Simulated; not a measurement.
# Ge2BLi4Zr2SN2, r2SCAN: a self-consistent calculation at fixed positions

Program: an electronic-structure code (development build), plane waves with its own PAW datasets. The cell is a stack of two films. It was generated, and needn't be a real material.

## Input

Lengths are in Å, energies in eV and positions fractional. Keys for the starting density, mixing and convergence are left out.

```yaml
crystal:
  lattice:
    - [6.229608, -0.084127, -0.086965]
    - [0.052036, -4.073663, -0.095619]
    - [-0.099608, 0.177062, 7.686359]
  atoms:
    - { symbol: Ge, position: [0.04298, 0.800689, 0.046546] }
    - { symbol: Ge, position: [0.639549, 0.273151, 0.428939] }
    - { symbol: B, position: [0.973996, 0.281837, 0.284879] }
    - { symbol: Li, position: [0.927755, 0.799088, 0.495491] }
    - { symbol: Li, position: [0.318614, 0.844641, 0.367052] }
    - { symbol: Li, position: [0.290848, 0.298168, 0.127845] }
    - { symbol: Li, position: [0.687844, 0.811458, 0.17469] }
    - { symbol: Zr, position: [0.501617, 0.113506, 0.89473] }
    - { symbol: Zr, position: [0.955616, 0.577156, 0.780802] }
    - { symbol: S, position: [0.236239, 0.119791, 0.66554] }
    - { symbol: "N", position: [0.867474, 0.098984, 0.90332] }
    - { symbol: "N", position: [0.631403, 0.595379, 0.777208] }
kpoints:
  mp_grid: { grid: [3, 5, 3], shift: [0.5, 0.0, 0.0] }
magnetization:
  spin_polarized: false
scf:
  occupations: { method: fermi_dirac, width: 0.0841 }
  lower_state_search: "off"
hamiltonian:
  pseudopotentials: { kind: paw }
  xc: r2scan
basis:
  ecutwfc: 500
```

## Result

- Free energy: -19647.2343 eV per cell, -1637.2695 eV per atom (its zero depends on the PAW datasets)
- Energy extrapolated to zero smearing: -19647.1945 eV per cell
- Valence electrons: 83
- k-points at the start of the run: 23
- Spin: not polarised

Electrons near each atom are the smooth valence density's integral over a sphere (radii in Å: Ge 1.40, B 1.15, Li 1.40, Zr 1.40, S 1.32, N 1.02). The spheres may overlap, only waves up to 11 Å⁻¹ are summed, and the values aren't ionic charges.

| Atom | Electrons |
|---|---|
| Ge 1 | 13.37 |
| Ge 2 | 12.71 |
| B 3 | 2.23 |
| Li 4 | 2.79 |
| Li 5 | 2.57 |
| Li 6 | 3.02 |
| Li 7 | 2.78 |
| Zr 8 | 9.99 |
| Zr 9 | 10.42 |
| S 10 | 5.47 |
| N 11 | 4.84 |
| N 12 | 4.77 |

Long-wave Fourier components of the smooth valence density, as its integral over the cell times exp(-iG·r), in electrons:

| h k l | d, Å | Re | Im |
|---|---|---|---|
| 0 0 1 | 7.678 | 11.1 | 10.4 |
| 1 0 0 | 6.226 | 6.15 | 10.2 |
| 1 0 -1 | 4.899 | 13.2 | -7.25 |
| 1 0 1 | 4.776 | 10.2 | -3.88 |
| 0 1 0 | 4.069 | 5.22 | -2.79 |
| 0 0 2 | 3.839 | 5.39 | 13.7 |
| 0 1 -1 | 3.666 | 8.04 | 16.1 |
| 0 1 1 | 3.529 | 5.86 | 9.53 |
| 1 1 0 | 3.447 | 2.06 | 14.0 |
| 1 -1 0 | 3.368 | -7.64 | -24.8 |
| 1 0 -2 | 3.307 | 14.3 | 12.7 |
| 1 0 2 | 3.231 | -12.4 | -11.1 |
| 1 1 -1 | 3.209 | -9.91 | 19.3 |
| 2 0 0 | 3.113 | 12.8 | -9.24 |

This state isn't known to be the ground state.
